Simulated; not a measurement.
# Br4Rb2I2Pd, a composed functional: a self-consistent calculation at fixed positions

Program: an electronic-structure code (development build), plane waves with its own PAW datasets. The cell matches entry 1535202 of the Crystallography Open Database, at 0.973 times its volume per atom.

## Input

Lengths are in Å, energies in eV and positions fractional. Keys for the starting density, mixing and convergence are left out.

```yaml
crystal:
  lattice:
    - [-4.16671354, 4.16671354, 4.47042647]
    - [4.16671354, -4.16671354, 4.47042647]
    - [4.16671354, 4.16671354, -4.47042647]
  atoms:
    - { symbol: Br, position: [0.2043, 0.2043, 0.4086] }
    - { symbol: Br, position: [0.2043, 0.7957, 0.0] }
    - { symbol: Br, position: [0.7957, 0.7957, 0.5914] }
    - { symbol: Br, position: [0.7957, 0.2043, 0.0] }
    - { symbol: Rb, position: [0.25, 0.75, 0.5] }
    - { symbol: Rb, position: [0.75, 0.25, 0.5] }
    - { symbol: I, position: [0.3473, 0.3473, 0.0] }
    - { symbol: I, position: [0.6527, 0.6527, 0.0] }
    - { symbol: Pd, position: [0.0, 0.0, 0.0] }
kpoints:
  mp_grid: { grid: [3, 3, 3], shift: [0.5, 0.5, 0.5] }
magnetization:
  spin_polarized: false
scf:
  occupations: { method: fermi_dirac, width: 0.1148 }
  lower_state_search: "off"
hamiltonian:
  pseudopotentials: { kind: paw }
  xc: { exchange: r2scan, correlation: pbe }
basis:
  ecutwfc: 500
```

## Result

- Free energy: -39775.1932 eV per cell, -4419.4659 eV per atom (its zero depends on the PAW datasets)
- Energy extrapolated to zero smearing: -39775.1920 eV per cell
- Valence electrons: 98
- k-points at the start of the run: 6
- Spin: not polarised

Electrons near each atom are the smooth valence density's integral over a sphere (radii in Å: Br 1.40, Rb 1.40, I 1.40, Pd 1.40). The spheres may overlap, only waves up to 11 Å⁻¹ are summed, and the values aren't ionic charges.

| Atom | Electrons |
|---|---|
| Br 1 | 6.17 |
| Br 2 | 6.17 |
| Br 3 | 6.17 |
| Br 4 | 6.17 |
| Rb 5 | 7.44 |
| Rb 6 | 7.44 |
| I 7 | 15.04 |
| I 8 | 15.04 |
| Pd 9 | 17.41 |

Long-wave Fourier components of the smooth valence density, as its integral over the cell times exp(-iG·r), in electrons:

| h k l | d, Å | Re | Im |
|---|---|---|---|
| 0 1 0 | 6.096 | 5.57 | 0.00 |
| 0 1 -1 | 6.096 | 5.57 | 0.00 |
| 1 0 0 | 6.096 | 5.57 | 0.00 |
| 1 0 -1 | 6.096 | 5.57 | 0.00 |
| 0 0 1 | 5.893 | 32.7 | 0.00 |
| 1 -1 0 | 5.893 | 32.7 | 0.00 |
| 1 1 -1 | 4.470 | 12.4 | 0.00 |
| 1 -1 1 | 4.167 | 35.5 | 0.00 |
| 1 -1 -1 | 4.167 | 35.5 | 0.00 |
| 0 2 -1 | 3.562 | 16.3 | 0.00 |
| 1 1 0 | 3.562 | 16.3 | 0.00 |
| 1 1 -2 | 3.562 | 16.3 | 0.00 |
| 2 0 -1 | 3.562 | 16.3 | 0.00 |
| 0 1 1 | 3.440 | -3.60 | 0.00 |

This state isn't known to be the ground state.
